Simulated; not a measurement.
# Ba4SSb2, revPBE0: a self-consistent calculation at fixed positions

Program: an electronic-structure code (development build), plane waves with its own PAW datasets. The cell is a known structure type with other elements put in, at an estimated volume. It was generated, and needn't be a real material.

## Input

Lengths are in Å, energies in eV and positions fractional. Keys for the starting density, mixing and convergence are left out.

```yaml
crystal:
  lattice:
    - [0.0, 5.193409, 0.0]
    - [5.193409, 0.0, 0.0]
    - [2.596704, 2.596704, -9.108768]
  atoms:
    - { symbol: Ba, position: [0.32751, 0.32751, 0.34498] }
    - { symbol: Ba, position: [0.67249, 0.67249, 0.65502] }
    - { symbol: S, position: [0.5, 0.5, 0.0] }
    - { symbol: Sb, position: [0.1368, 0.1368, 0.7264] }
    - { symbol: Sb, position: [0.8632, 0.8632, 0.2736] }
    - { symbol: Ba, position: [0.5, 0.0, 0.0] }
    - { symbol: Ba, position: [0.0, 0.5, 0.0] }
kpoints:
  mp_grid: { grid: [3, 3, 1], shift: [0, 0, 0] }
magnetization:
  spin_polarized: false
scf:
  occupations: { method: fermi_dirac }
hamiltonian:
  pseudopotentials: { kind: paw }
  xc: revpbe0
basis:
  ecutwfc: 420
```

## Result

The hybrid ran on the mesh above. Its free energy and density were then corrected to a 4×4×2 mesh, by adding the change that a revPBE run showed between the two meshes.

- Free energy: -37730.9018 eV per cell, -5390.1288 eV per atom (its zero depends on the PAW datasets)
- Valence electrons: 76
- k-points at the start of the run: 4
- Spin: not polarised

Electrons near each atom are the smooth valence density's integral over a sphere (radii in Å: Ba 1.40, S 1.32, Sb 1.40). The spheres may overlap, only waves up to 11 Å⁻¹ are summed, and the values aren't ionic charges.

| Atom | Electrons |
|---|---|
| Ba 1 | 7.34 |
| Ba 2 | 7.34 |
| S 3 | 5.86 |
| Sb 4 | 13.18 |
| Sb 5 | 13.18 |
| Ba 6 | 7.58 |
| Ba 7 | 7.58 |

Long-wave Fourier components of the smooth valence density, as its integral over the cell times exp(-iG·r), in electrons:

| h k l | d, Å | Re | Im |
|---|---|---|---|
| 0 0 1 | 9.109 | 9.06 | 0.00 |
| 0 1 0 | 4.994 | 5.48 | 0.00 |
| 0 1 1 | 4.994 | 5.49 | 0.00 |
| 1 0 0 | 4.994 | 5.48 | 0.00 |
| 1 0 1 | 4.994 | 5.49 | 0.00 |
| 0 0 2 | 4.554 | -10.6 | 0.00 |
| 0 1 2 | 3.947 | -12.4 | 0.00 |
| 0 1 -1 | 3.947 | -12.4 | 0.00 |
| 1 0 2 | 3.947 | -12.4 | 0.00 |
| 1 0 -1 | 3.947 | -12.4 | 0.00 |
| 1 1 1 | 3.672 | 24.4 | 0.00 |
| 1 -1 0 | 3.672 | 24.4 | 0.00 |
| 1 1 0 | 3.406 | -12.8 | 0.00 |
| 1 1 2 | 3.406 | -12.8 | 0.00 |

This state isn't known to be the ground state.
